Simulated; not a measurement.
# O8H4Cr4, PBEsol: a self-consistent calculation at fixed positions

Program: an electronic-structure code (development build), plane waves with its own PAW datasets. The cell matches entry 1534363 of the Crystallography Open Database, at 0.981 times its volume per atom.

## Input

Lengths are in Å, energies in eV and positions fractional. Keys for the starting density, mixing and convergence are left out.

```yaml
crystal:
  lattice:
    - [4.84107956, 4.30362337, 0.0]
    - [4.84107956, -4.30362337, 0.0]
    - [0.0, 0.0, 2.94359096]
  symmetry: { detect: false, time_reversal: true }
  atoms:
    - { symbol: O, position: [0.3035, 0.3125, 0.0] }
    - { symbol: O, position: [0.8035, 0.8125, 0.0] }
    - { symbol: O, position: [0.0625, 0.0535, 0.5] }
    - { symbol: O, position: [0.5625, 0.5535, 0.5] }
    - { symbol: H, position: [0.335, 0.157, 0.0] }
    - { symbol: H, position: [0.835, 0.657, 0.0] }
    - { symbol: H, position: [0.407, 0.585, 0.5] }
    - { symbol: H, position: [0.907, 0.085, 0.5] }
    - { symbol: Cr, position: [0.125, 0.875, 0.0], spin: 3.0 }
    - { symbol: Cr, position: [0.625, 0.375, 0.0], spin: 3.0 }
    - { symbol: Cr, position: [0.125, 0.375, 0.5], spin: 3.0 }
    - { symbol: Cr, position: [0.625, 0.875, 0.5], spin: 3.0 }
    - { symbol: O, position: [0.396, 0.91, 0.0] }
    - { symbol: O, position: [0.896, 0.41, 0.0] }
    - { symbol: O, position: [0.16, 0.646, 0.5] }
    - { symbol: O, position: [0.66, 0.146, 0.5] }
kpoints:
  mp_grid: { grid: [3, 3, 6], shift: [0.5, 0.5, 0.0] }
magnetization:
  spin_polarized: true
scf:
  occupations: { method: fermi_dirac, width: 0.0384 }
  lower_state_search: standard
hamiltonian:
  pseudopotentials: { kind: paw }
  xc: pbesol
basis:
  ecutwfc: 420
```

## Result

- Free energy: -17950.0287 eV per cell, -1121.8768 eV per atom (its zero depends on the PAW datasets)
- Energy extrapolated to zero smearing: -17950.0287 eV per cell
- Valence electrons: 108
- k-points at the start of the run: 28
- Spin: collinear
- Total spin moment of the cell: about 0.0 μB

Electrons near each atom are the smooth valence density's integral over a sphere (radii in Å: O 0.95, H 0.66, Cr 1.40). The spheres may overlap, only waves up to 11 Å⁻¹ are summed, and the values aren't ionic charges. The spin moments are the program's own, from other spheres that don't overlap.

| Atom | Electrons | Spin moment, μB |
|---|---|---|
| O 1 | 5.95 | 0.00 |
| O 2 | 5.95 | 0.00 |
| O 3 | 5.95 | 0.00 |
| O 4 | 5.95 | 0.00 |
| H 5 | 0.99 | 0.00 |
| H 6 | 0.99 | 0.00 |
| H 7 | 0.99 | 0.00 |
| H 8 | 0.99 | 0.00 |
| Cr 9 | 14.47 | -2.06 |
| Cr 10 | 14.47 | -2.06 |
| Cr 11 | 14.47 | 2.06 |
| Cr 12 | 14.47 | 2.06 |
| O 13 | 5.74 | -0.02 |
| O 14 | 5.74 | -0.02 |
| O 15 | 5.74 | 0.02 |
| O 16 | 5.74 | 0.02 |

Long-wave Fourier components of the smooth valence density, as the integral over the cell of the density times exp(-iG·r), in electrons:

| h k l | d, Å | Re | Im |
|---|---|---|---|
| 1 -1 0 | 4.304 | 0.99 | 0.00 |
| 0 2 0 | 3.216 | 2.33 | 37.0 |
| 2 0 0 | 3.216 | -2.33 | -37.0 |
| 1 1 1 | 2.515 | 14.1 | -4.42 |
| 1 1 -1 | 2.515 | 14.1 | -4.42 |
| 1 -1 1 | 2.430 | 0.00 | -34.0 |
| 1 -1 -1 | 2.430 | 0.00 | -34.0 |
| 2 2 0 | 2.421 | 23.6 | -5.19 |
| 0 2 1 | 2.171 | -6.15 | 21.4 |
| 0 2 -1 | 2.171 | -6.15 | 21.4 |
| 2 0 1 | 2.171 | -6.15 | 21.4 |
| 2 0 -1 | 2.171 | -6.15 | 21.4 |
| 2 -2 0 | 2.152 | -3.17 | 0.00 |
| 1 3 0 | 2.110 | 12.0 | -21.2 |

This state isn't known to be the ground state.
